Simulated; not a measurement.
# Cs2Ho2Zn2Si6, PBE: a self-consistent calculation at fixed positions

Program: an electronic-structure code (development build), plane waves with its own PAW datasets. The cell is a known structure type with other elements put in, then strained and with its atoms displaced. It was generated, and needn't be a real material.

## Input

Lengths are in Å, energies in eV and positions fractional. Keys for the starting density, mixing and convergence are left out.

```yaml
crystal:
  lattice:
    - [3.819794, -0.0055, 0.021093]
    - [1.920405, -7.404313, 0.043923]
    - [-0.055825, 0.046238, -10.646286]
  atoms:
    - { symbol: Cs, position: [0.752867, 0.528188, 0.756729] }
    - { symbol: Cs, position: [0.233292, 0.480768, 0.247699] }
    - { symbol: Ho, position: [0.019446, 0.998715, 0.004885] }
    - { symbol: Ho, position: [0.00705, 0.024277, 0.488084] }
    - { symbol: Zn, position: [0.402703, 0.105581, 0.731565] }
    - { symbol: Zn, position: [0.579867, 0.917796, 0.265427] }
    - { symbol: Si, position: [0.364142, 0.228317, 0.952779] }
    - { symbol: Si, position: [0.620697, 0.78249, 0.449161] }
    - { symbol: Si, position: [0.578406, 0.780772, 0.052651] }
    - { symbol: Si, position: [0.358372, 0.249613, 0.560657] }
    - { symbol: Si, position: [0.020902, 0.87834, 0.75007] }
    - { symbol: Si, position: [0.896841, 0.117972, 0.261858] }
kpoints:
  mp_grid: { grid: [5, 3, 2], shift: [0.0, 0.5, 0.0] }
magnetization:
  spin_polarized: false
scf:
  occupations: { method: fermi_dirac }
  lower_state_search: "off"
hamiltonian:
  pseudopotentials: { kind: paw }
  xc: pbe
basis:
  ecutwfc: 420
```

## Result

- Free energy: -44421.3761 eV per cell, -3701.7813 eV per atom (its zero depends on the PAW datasets)
- Energy extrapolated to zero smearing: -44420.7767 eV per cell
- Valence electrons: 108
- k-points at the start of the run: 16
- Spin: not polarised

Electrons near each atom are the smooth valence density's integral over a sphere (radii in Å: Cs 1.40, Ho 1.40, Zn 1.40, Si 1.40). The spheres may overlap, only waves up to 11 Å⁻¹ are summed, and the values aren't ionic charges.

| Atom | Electrons |
|---|---|
| Cs 1 | 6.74 |
| Cs 2 | 6.73 |
| Ho 3 | 19.35 |
| Ho 4 | 19.36 |
| Zn 5 | 11.59 |
| Zn 6 | 11.73 |
| Si 7 | 3.15 |
| Si 8 | 3.27 |
| Si 9 | 3.25 |
| Si 10 | 3.39 |
| Si 11 | 3.05 |
| Si 12 | 3.38 |

Long-wave Fourier components of the smooth valence density, as its integral over the cell times exp(-iG·r), in electrons:

| h k l | d, Å | Re | Im |
|---|---|---|---|
| 0 0 1 | 10.646 | -2.14 | -2.05 |
| 0 1 0 | 7.401 | 49.0 | -3.79 |
| 0 1 -1 | 6.102 | -11.4 | 6.47 |
| 0 1 1 | 6.052 | 7.74 | 0.26 |
| 0 0 2 | 5.323 | 6.00 | 1.54 |
| 0 1 -2 | 4.340 | 26.7 | -2.94 |
| 0 1 2 | 4.303 | 22.4 | -0.05 |
| 1 1 0 | 3.701 | 7.81 | -3.89 |
| 0 2 0 | 3.701 | 38.7 | -5.03 |
| 1 0 0 | 3.696 | 13.5 | -3.28 |
| 0 0 3 | 3.549 | 6.12 | -4.54 |
| 1 1 -1 | 3.510 | -2.40 | 2.50 |
| 0 2 -1 | 3.505 | -15.8 | 9.01 |
| 1 0 -1 | 3.500 | -2.90 | -0.30 |

This state isn't known to be the ground state.
